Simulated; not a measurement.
# Br6La2, a composed functional: a self-consistent calculation at fixed positions

Program: an electronic-structure code (development build), plane waves with its own PAW datasets. The cell is a known structure type with other elements put in, then strained and with its atoms displaced. It was generated, and needn't be a real material.

## Input

Lengths are in Å, energies in eV and positions fractional. Keys for the starting density, mixing and convergence are left out.

```yaml
crystal:
  lattice:
    - [3.788526, 6.510071, 0.090722]
    - [3.67373, -6.443539, -0.066606]
    - [2.467786, -0.057032, -6.456149]
  atoms:
    - { symbol: Br, position: [0.185653, 0.187113, 0.728964] }
    - { symbol: Br, position: [0.783824, 0.797627, 0.279049] }
    - { symbol: La, position: [0.198489, 0.87563, 0.007402] }
    - { symbol: La, position: [0.794547, 0.138987, 0.032124] }
    - { symbol: Br, position: [0.37989, 0.050309, 0.276868] }
    - { symbol: Br, position: [0.957541, 0.558468, 0.769803] }
    - { symbol: Br, position: [0.59797, 0.969412, 0.725569] }
    - { symbol: Br, position: [0.053836, 0.397037, 0.259946] }
kpoints:
  mp_grid: { grid: [3, 3, 3], shift: [0.5, 0.5, 0.0] }
magnetization:
  spin_polarized: false
scf:
  occupations: { method: methfessel_paxton, width: 0.1723 }
  lower_state_search: "off"
hamiltonian:
  pseudopotentials: { kind: paw }
  xc: { exchange: r2scan, correlation: pbe }
basis:
  ecutwfc: 500
```

## Result

- Free energy: -29299.8627 eV per cell, -3662.4828 eV per atom (its zero depends on the PAW datasets)
- Energy extrapolated to zero smearing: -29299.8627 eV per cell
- Valence electrons: 64
- k-points at the start of the run: 14
- Spin: not polarised

Electrons near each atom are the smooth valence density's integral over a sphere (radii in Å: Br 1.40, La 1.40). The spheres may overlap, only waves up to 11 Å⁻¹ are summed, and the values aren't ionic charges.

| Atom | Electrons |
|---|---|
| Br 1 | 6.17 |
| Br 2 | 6.19 |
| La 3 | 8.15 |
| La 4 | 8.17 |
| Br 5 | 6.22 |
| Br 6 | 6.18 |
| Br 7 | 6.16 |
| Br 8 | 6.15 |

Long-wave Fourier components of the smooth valence density, as its integral over the cell times exp(-iG·r), in electrons:

| h k l | d, Å | Re | Im |
|---|---|---|---|
| 1 -1 0 | 6.475 | -11.4 | 0.57 |
| 0 0 1 | 6.463 | 13.1 | -1.94 |
| 1 0 0 | 6.208 | 10.5 | -0.54 |
| 0 1 0 | 6.079 | 15.7 | -2.42 |
| 0 1 1 | 5.367 | 8.63 | -1.29 |
| 1 0 1 | 5.364 | 6.83 | 0.10 |
| 1 -1 -1 | 4.631 | -8.02 | 0.28 |
| 1 -1 1 | 4.519 | -6.90 | -2.34 |
| 1 0 -1 | 3.922 | 3.29 | 0.05 |
| 0 1 -1 | 3.855 | 4.59 | 0.86 |
| 2 -1 0 | 3.713 | -12.1 | 0.05 |
| 1 1 1 | 3.659 | 11.3 | -0.83 |
| 1 -2 0 | 3.630 | -8.05 | -2.41 |
| 1 1 0 | 3.489 | -10.6 | -1.90 |

This state isn't known to be the ground state.
